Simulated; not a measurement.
# Ba2Fe4S6, a composed functional: a self-consistent calculation at fixed positions

Program: an electronic-structure code (development build), plane waves with its own PAW datasets. The cell is strained, with displaced atoms. It was generated, and needn't be a real material.

## Input

Lengths are in Å, energies in eV and positions fractional. Keys for the starting density, mixing and convergence are left out.

```yaml
crystal:
  lattice:
    - [4.371862, 5.592749, -0.010336]
    - [4.337434, -5.565795, -0.007943]
    - [0.011, 0.001127, -5.27976]
  atoms:
    - { symbol: Ba, position: [0.696725, 0.306625, 0.754596] }
    - { symbol: Ba, position: [0.321034, 0.68536, 0.243951] }
    - { symbol: Fe, position: [0.842946, 0.837294, 0.993125] }
    - { symbol: Fe, position: [0.159233, 0.165429, 0.518742] }
    - { symbol: Fe, position: [0.154556, 0.146822, 0.005324] }
    - { symbol: Fe, position: [0.84271, 0.841999, 0.495259] }
    - { symbol: S, position: [0.588137, 0.826617, 0.744001] }
    - { symbol: S, position: [0.423902, 0.173592, 0.235739] }
    - { symbol: S, position: [0.832483, 0.579029, 0.254923] }
    - { symbol: S, position: [0.179558, 0.427253, 0.744614] }
    - { symbol: S, position: [0.117348, 0.896228, 0.750677] }
    - { symbol: S, position: [0.887827, 0.125506, 0.267691] }
kpoints:
  mp_grid: { grid: [3, 3, 4], shift: [0.0, 0.0, 0.5] }
magnetization:
  spin_polarized: false
scf:
  occupations: { method: methfessel_paxton, width: 0.036 }
  lower_state_search: "off"
hamiltonian:
  pseudopotentials: { kind: paw }
  xc: { exchange: { b88: 0.26, slater: 0.74 }, correlation: pbesol }
basis:
  ecutwfc: 420
```

## Result

- Free energy: -34499.0715 eV per cell, -2874.9226 eV per atom (its zero depends on the PAW datasets)
- Energy extrapolated to zero smearing: -34499.0717 eV per cell
- Valence electrons: 120
- k-points at the start of the run: 18
- Spin: not polarised

Electrons near each atom are the smooth valence density's integral over a sphere (radii in Å: Ba 1.40, Fe 1.40, S 1.32). The spheres may overlap, only waves up to 11 Å⁻¹ are summed, and the values aren't ionic charges.

| Atom | Electrons |
|---|---|
| Ba 1 | 7.31 |
| Ba 2 | 7.30 |
| Fe 3 | 15.95 |
| Fe 4 | 16.06 |
| Fe 5 | 16.03 |
| Fe 6 | 16.05 |
| S 7 | 5.36 |
| S 8 | 5.27 |
| S 9 | 5.31 |
| S 10 | 5.32 |
| S 11 | 5.53 |
| S 12 | 5.38 |

Long-wave Fourier components of the smooth valence density, as its integral over the cell times exp(-iG·r), in electrons:

| h k l | d, Å | Re | Im |
|---|---|---|---|
| 1 0 0 | 6.886 | 30.3 | 0.40 |
| 0 1 0 | 6.845 | 29.8 | -0.04 |
| 1 -1 0 | 5.579 | 48.9 | 0.14 |
| 0 0 1 | 5.280 | -0.01 | 1.44 |
| 1 1 0 | 4.355 | -15.7 | -0.60 |
| 1 0 1 | 4.197 | -1.37 | 0.66 |
| 0 1 1 | 4.187 | 3.33 | 2.06 |
| 1 0 -1 | 4.183 | 0.59 | -1.52 |
| 0 1 -1 | 4.175 | -1.54 | -0.23 |
| 1 -1 1 | 3.836 | -0.92 | -0.90 |
| 1 -1 -1 | 3.834 | 0.50 | -3.86 |
| 2 0 0 | 3.443 | -24.7 | 0.64 |
| 2 -1 0 | 3.428 | 33.7 | -1.55 |
| 0 2 0 | 3.422 | -24.9 | -0.94 |

This state isn't known to be the ground state.
